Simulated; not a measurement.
# Ge2Pb2P4, a composed functional: a self-consistent calculation at fixed positions

Program: an electronic-structure code (development build), plane waves with its own PAW datasets. The cell is a known structure type with other elements put in, at an estimated volume. It was generated, and needn't be a real material.

## Input

Lengths are in Å, energies in eV and positions fractional. Keys for the starting density, mixing and convergence are left out.

```yaml
crystal:
  lattice:
    - [0.0, 5.873805, 0.0]
    - [5.873805, 0.0, 0.0]
    - [2.936903, 2.936903, -5.787742]
  atoms:
    - { symbol: Ge, position: [0.5, 0.5, 0.0] }
    - { symbol: Ge, position: [0.25, 0.75, 0.5] }
    - { symbol: Pb, position: [0.0, 0.0, 0.0] }
    - { symbol: Pb, position: [0.75, 0.25, 0.5] }
    - { symbol: P, position: [0.375, 0.389, 0.75] }
    - { symbol: P, position: [0.611, 0.125, 0.25] }
    - { symbol: P, position: [0.875, 0.861, 0.75] }
    - { symbol: P, position: [0.139, 0.625, 0.25] }
kpoints:
  mp_grid: { grid: [2, 2, 2], shift: [0, 0, 0] }
magnetization:
  spin_polarized: false
scf:
  occupations: { method: fermi_dirac }
hamiltonian:
  pseudopotentials: { kind: paw }
  xc: { exchange: pbe, correlation: pbe, exx: { coeff: 0.135 } }
basis:
  ecutwfc: 420
```

## Result

The hybrid ran on the mesh above. Its free energy and density were then corrected to a 4×4×3 mesh, by adding the change that a PBE run showed between the two meshes.

- Free energy: -35424.8545 eV per cell, -4428.1068 eV per atom (its zero depends on the PAW datasets)
- Valence electrons: 76
- k-points at the start of the run: 4
- Spin: not polarised

Electrons near each atom are the smooth valence density's integral over a sphere (radii in Å: Ge 1.40, Pb 1.40, P 1.39). The spheres may overlap, only waves up to 11 Å⁻¹ are summed, and the values aren't ionic charges.

| Atom | Electrons |
|---|---|
| Ge 1 | 12.84 |
| Ge 2 | 12.84 |
| Pb 3 | 12.19 |
| Pb 4 | 12.19 |
| P 5 | 4.54 |
| P 6 | 4.54 |
| P 7 | 4.54 |
| P 8 | 4.54 |

Long-wave Fourier components of the smooth valence density, as its integral over the cell times exp(-iG·r), in electrons:

| h k l | d, Å | Re | Im |
|---|---|---|---|
| 0 1 0 | 5.238 | -1.47 | 1.47 |
| 0 1 1 | 5.238 | -1.47 | -1.47 |
| 1 0 0 | 5.238 | -1.47 | -1.47 |
| 1 0 1 | 5.238 | -1.47 | 1.47 |
| 1 1 0 | 3.374 | 37.1 | 8.94 |
| 1 1 2 | 3.374 | 37.1 | -8.95 |
| 1 -1 1 | 3.374 | 37.1 | 8.94 |
| 1 -1 -1 | 3.374 | 37.1 | -8.94 |
| 0 1 2 | 3.225 | -1.69 | 1.69 |
| 0 1 -1 | 3.225 | -1.69 | -1.69 |
| 1 0 2 | 3.225 | -1.69 | -1.69 |
| 1 0 -1 | 3.225 | -1.69 | 1.69 |
| 0 2 1 | 2.937 | 27.0 | 0.01 |
| 2 0 1 | 2.937 | 27.0 | 0.01 |

This state isn't known to be the ground state.
